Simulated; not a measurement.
# C4O8, a composed functional: a self-consistent calculation at fixed positions

Program: an electronic-structure code (development build), plane waves with its own PAW datasets. The cell is strained, with displaced atoms. It was generated, and needn't be a real material.

## Input

Lengths are in Å, energies in eV and positions fractional. Keys for the starting density, mixing and convergence are left out.

```yaml
crystal:
  lattice:
    - [5.71148279, -0.11202277, -0.041552]
    - [-0.11202277, 5.81558708, 0.07119548]
    - [-0.041552, 0.07119548, 5.79591618]
  atoms:
    - { symbol: C, position: [0.00709265, 0.99737719, 0.98422353] }
    - { symbol: C, position: [0.49625576, 0.99673858, 0.50281457] }
    - { symbol: C, position: [0.49478962, 0.50744857, 0.99759867] }
    - { symbol: C, position: [0.00030298, 0.51073117, 0.48492236] }
    - { symbol: O, position: [0.11814841, 0.10799555, 0.10659198] }
    - { symbol: O, position: [0.39796707, 0.92494563, 0.60504753] }
    - { symbol: O, position: [0.58667152, 0.38205098, 0.88900031] }
    - { symbol: O, position: [0.89139902, 0.60076996, 0.40621489] }
    - { symbol: O, position: [0.86779563, 0.91120466, 0.88306877] }
    - { symbol: O, position: [0.60481317, 0.1254287, 0.39171308] }
    - { symbol: O, position: [0.37354118, 0.57857756, 0.10323177] }
    - { symbol: O, position: [0.12806724, 0.3894558, 0.61128804] }
kpoints:
  mp_grid: { grid: [3, 3, 3], shift: [0.0, 0.5, 0.0] }
magnetization:
  spin_polarized: false
scf:
  occupations: { method: fermi_dirac, width: 0.0797 }
  lower_state_search: "off"
hamiltonian:
  pseudopotentials: { kind: paw }
  xc:
    exchange: { pbe: { weight: 1.0, kappa: 0.558, mu: 0.2505 } }
    correlation: lyp
basis:
  ecutwfc: 420
```

## Result

- Free energy: -5538.4650 eV per cell, -461.5388 eV per atom (its zero depends on the PAW datasets)
- Energy extrapolated to zero smearing: -5538.4650 eV per cell
- Valence electrons: 64
- k-points at the start of the run: 14
- Spin: not polarised

Electrons near each atom are the smooth valence density's integral over a sphere (radii in Å: C 1.06, O 0.95). The spheres may overlap, only waves up to 11 Å⁻¹ are summed, and the values aren't ionic charges.

| Atom | Electrons |
|---|---|
| C 1 | 6.51 |
| C 2 | 7.67 |
| C 3 | 6.95 |
| C 4 | 6.93 |
| O 5 | 6.04 |
| O 6 | 6.59 |
| O 7 | 6.08 |
| O 8 | 6.49 |
| O 9 | 6.14 |
| O 10 | 6.08 |
| O 11 | 6.27 |
| O 12 | 5.86 |

Long-wave Fourier components of the smooth valence density, as its integral over the cell times exp(-iG·r), in electrons:

| h k l | d, Å | Re | Im |
|---|---|---|---|
| 0 1 0 | 5.811 | 0.18 | -3.16 |
| 0 0 1 | 5.794 | -0.45 | 1.04 |
| 1 0 0 | 5.708 | -1.56 | -1.49 |
| 0 1 1 | 4.153 | -0.23 | 1.15 |
| 1 -1 0 | 4.153 | 1.05 | -0.36 |
| 1 0 -1 | 4.095 | 0.21 | -0.24 |
| 0 1 -1 | 4.054 | -0.12 | -1.57 |
| 1 0 1 | 4.039 | -0.86 | -1.31 |
| 1 1 0 | 3.996 | -1.47 | 3.36 |
| 1 -1 -1 | 3.420 | 27.8 | 1.16 |
| 1 -1 1 | 3.333 | 25.7 | 3.38 |
| 1 1 1 | 3.300 | 26.1 | 0.41 |
| 1 1 -1 | 3.279 | 27.1 | 1.38 |
| 0 2 0 | 2.905 | 18.2 | -0.67 |

This state isn't known to be the ground state.
